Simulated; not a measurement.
# Fe2S4, PBE: a self-consistent calculation at fixed positions

Program: an electronic-structure code (development build), plane waves with its own PAW datasets. The cell is strained, with displaced atoms. It was generated, and needn't be a real material.

## Input

Lengths are in Å, energies in eV and positions fractional. Keys for the starting density, mixing and convergence are left out.

```yaml
crystal:
  lattice:
    - [4.296987, 0.1662, -0.007855]
    - [0.202871, 5.167313, 0.096087]
    - [-0.005979, 0.059917, 3.3299]
  atoms:
    - { symbol: Fe, position: [0.997743, 0.996829, 0.026587] }
    - { symbol: Fe, position: [0.500411, 0.526419, 0.453726] }
    - { symbol: S, position: [0.209397, 0.400438, 0.014805] }
    - { symbol: S, position: [0.776451, 0.591874, 0.966623] }
    - { symbol: S, position: [0.706316, 0.096483, 0.54244] }
    - { symbol: S, position: [0.262597, 0.870944, 0.494654] }
kpoints:
  mp_grid: { grid: [4, 4, 5], shift: [0.5, 0.0, 0.0] }
magnetization:
  spin_polarized: false
scf:
  occupations: { method: fermi_dirac, width: 0.1125 }
  lower_state_search: "off"
hamiltonian:
  pseudopotentials: { kind: paw }
  xc: pbe
basis:
  ecutwfc: 420
```

## Result

- Free energy: -12570.0102 eV per cell, -2095.0017 eV per atom (its zero depends on the PAW datasets)
- Energy extrapolated to zero smearing: -12570.0034 eV per cell
- Valence electrons: 56
- k-points at the start of the run: 40
- Spin: not polarised

Electrons near each atom are the smooth valence density's integral over a sphere (radii in Å: Fe 1.40, S 1.32). The spheres may overlap, only waves up to 11 Å⁻¹ are summed, and the values aren't ionic charges.

| Atom | Electrons |
|---|---|
| Fe 1 | 17.09 |
| Fe 2 | 17.33 |
| S 3 | 5.82 |
| S 4 | 5.97 |
| S 5 | 5.76 |
| S 6 | 6.10 |

Long-wave Fourier components of the smooth valence density, as its integral over the cell times exp(-iG·r), in electrons:

| h k l | d, Å | Re | Im |
|---|---|---|---|
| 0 1 0 | 5.153 | -0.35 | 3.14 |
| 1 0 0 | 4.287 | 0.24 | 0.17 |
| 1 1 0 | 3.430 | 23.1 | -1.34 |
| 0 0 1 | 3.328 | 0.32 | -4.54 |
| 1 -1 0 | 3.176 | 21.4 | 1.95 |
| 0 1 1 | 2.844 | 14.9 | -0.52 |
| 0 1 -1 | 2.750 | 13.7 | -3.47 |
| 1 0 -1 | 2.636 | 23.2 | -0.93 |
| 1 0 1 | 2.622 | 20.9 | 1.44 |
| 0 2 0 | 2.576 | 22.2 | -2.84 |
| 1 1 1 | 2.413 | -4.00 | -2.97 |
| 1 1 -1 | 2.365 | -2.73 | 5.96 |
| 1 -1 -1 | 2.329 | 3.08 | 3.02 |
| 1 2 0 | 2.288 | 5.80 | 4.73 |

This state isn't known to be the ground state.
